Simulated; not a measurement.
# Y2As2, r2SCAN: a self-consistent calculation at fixed positions

Program: an electronic-structure code (development build), plane waves with its own PAW datasets. The cell is strained, with displaced atoms. It was generated, and needn't be a real material.

## Input

Lengths are in Å, energies in eV and positions fractional. Keys for the starting density, mixing and convergence are left out.

```yaml
crystal:
  lattice:
    - [-2.887408, -0.003652, 2.905633]
    - [2.893293, -0.00013, 2.911518]
    - [0.003522, 5.869186, -0.003782]
  atoms:
    - { symbol: "Y", position: [0.061822, 0.030792, 0.001476] }
    - { symbol: "Y", position: [0.50501, 0.444814, 0.492621] }
    - { symbol: As, position: [0.053212, 0.990725, 0.526125] }
    - { symbol: As, position: [0.461415, 0.459283, 0.95534] }
kpoints:
  mp_grid: { grid: [5, 5, 3], shift: [0.5, 0.5, 0.5] }
magnetization:
  spin_polarized: false
scf:
  occupations: { method: fermi_dirac }
  lower_state_search: "off"
hamiltonian:
  pseudopotentials: { kind: paw }
  xc: r2scan
basis:
  ecutwfc: 500
```

## Result

- Free energy: -17454.5600 eV per cell, -4363.6400 eV per atom (its zero depends on the PAW datasets)
- Energy extrapolated to zero smearing: -17454.5590 eV per cell
- Valence electrons: 52
- k-points at the start of the run: 38
- Spin: not polarised

Electrons near each atom are the smooth valence density's integral over a sphere (radii in Å: Y 1.40, As 1.40). The spheres may overlap, only waves up to 11 Å⁻¹ are summed, and the values aren't ionic charges.

| Atom | Electrons |
|---|---|
| Y 1 | 8.96 |
| Y 2 | 8.87 |
| As 3 | 14.34 |
| As 4 | 14.44 |

Long-wave Fourier components of the smooth valence density, as the integral over the cell of the density times exp(-iG·r), in electrons:

| h k l | d, Å | Re | Im |
|---|---|---|---|
| 0 0 1 | 5.869 | -0.33 | 5.48 |
| 0 1 0 | 4.105 | 0.68 | -6.13 |
| 1 0 0 | 4.096 | -0.83 | -9.35 |
| 0 1 -1 | 3.364 | -10.2 | -1.48 |
| 0 1 1 | 3.364 | -9.04 | -3.37 |
| 1 0 -1 | 3.362 | -10.3 | -0.38 |
| 1 0 1 | 3.356 | -7.75 | -2.46 |
| 0 0 2 | 2.935 | 28.2 | 2.50 |
| 1 1 0 | 2.909 | 27.2 | 0.86 |
| 1 -1 0 | 2.890 | 28.6 | -6.73 |
| 1 1 -1 | 2.607 | -0.72 | -0.45 |
| 1 1 1 | 2.605 | -2.22 | 6.36 |
| 1 -1 -1 | 2.594 | 0.21 | 0.40 |
| 1 -1 1 | 2.592 | 1.25 | 7.73 |

This state isn't known to be the ground state.
